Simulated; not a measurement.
# Cu2Al2O4, PBE +U: a self-consistent calculation at fixed positions

Program: an electronic-structure code (development build), plane waves with its own PAW datasets. The cell matches entry 9008313 of the Crystallography Open Database, at 0.981 times its volume per atom.

## Input

Lengths are in Å, energies in eV and positions fractional. Keys for the starting density, mixing and convergence are left out.

```yaml
crystal:
  lattice:
    - [2.83998985, 0.0, 0.0]
    - [-1.41999492, 2.45950275, 0.0]
    - [0.0, 0.0, 11.22183532]
  atoms:
    - { symbol: Cu, position: [0.33333, 0.66667, 0.25] }
    - { symbol: Cu, position: [0.66666, 0.33333, 0.75] }
    - { symbol: Al, position: [0.0, 0.0, 0.0] }
    - { symbol: Al, position: [0.0, 0.0, 0.5] }
    - { symbol: O, position: [0.33333, 0.66667, 0.0859] }
    - { symbol: O, position: [0.66666, 0.33333, 0.5859] }
    - { symbol: O, position: [0.33333, 0.66667, 0.4141] }
    - { symbol: O, position: [0.66667, 0.33334, 0.9141] }
kpoints:
  mp_grid: { grid: [7, 7, 2], shift: [0.0, 0.0, 0.5] }
magnetization:
  spin_polarized: true
scf:
  occupations: { method: fermi_dirac }
hamiltonian:
  pseudopotentials: { kind: paw }
  xc: pbe
  hubbard:
    projectors: all-electron-ortho-atomic
    sites: [{ species: Cu, l: d, u_eff: 6.69 }]
basis:
  ecutwfc: 420
```

## Result

- Free energy: -16599.8547 eV per cell, -2074.9818 eV per atom (its zero depends on the PAW datasets)
- Energy extrapolated to zero smearing: -16599.8547 eV per cell
- Valence electrons: 68
- k-points at the start of the run: 8
- Spin: collinear, with every site's spin moment under 0.01 μB

Electrons near each atom are the smooth valence density's integral over a sphere (radii in Å: Cu 1.40, Al 1.40, O 0.95). The spheres may overlap, only waves up to 11 Å⁻¹ are summed, and the values aren't ionic charges.

| Atom | Electrons |
|---|---|
| Cu 1 | 19.04 |
| Cu 2 | 19.04 |
| Al 3 | 4.01 |
| Al 4 | 4.01 |
| O 5 | 5.87 |
| O 6 | 5.87 |
| O 7 | 5.87 |
| O 8 | 5.87 |

Long-wave Fourier components of the smooth valence density, as its integral over the cell times exp(-iG·r), in electrons:

| h k l | d, Å | Re | Im |
|---|---|---|---|
| 0 0 2 | 5.611 | -20.7 | 0.00 |
| 0 0 4 | 2.805 | 19.6 | 0.00 |
| 0 1 0 | 2.459 | -20.7 | 0.00 |
| 1 0 0 | 2.459 | -20.7 | 0.00 |
| 1 -1 0 | 2.459 | -20.7 | 0.00 |
| 0 1 1 | 2.402 | 29.2 | 0.00 |
| 0 1 -1 | 2.402 | -29.2 | 0.00 |
| 1 0 1 | 2.402 | -29.2 | 0.00 |
| 1 0 -1 | 2.402 | 29.2 | 0.00 |
| 1 -1 1 | 2.402 | 29.2 | 0.00 |
| 1 -1 -1 | 2.402 | -29.2 | 0.00 |
| 0 1 2 | 2.253 | 9.14 | 0.00 |
| 0 1 -2 | 2.253 | 9.14 | 0.00 |
| 1 0 2 | 2.253 | 9.14 | 0.00 |

This state isn't known to be the ground state.
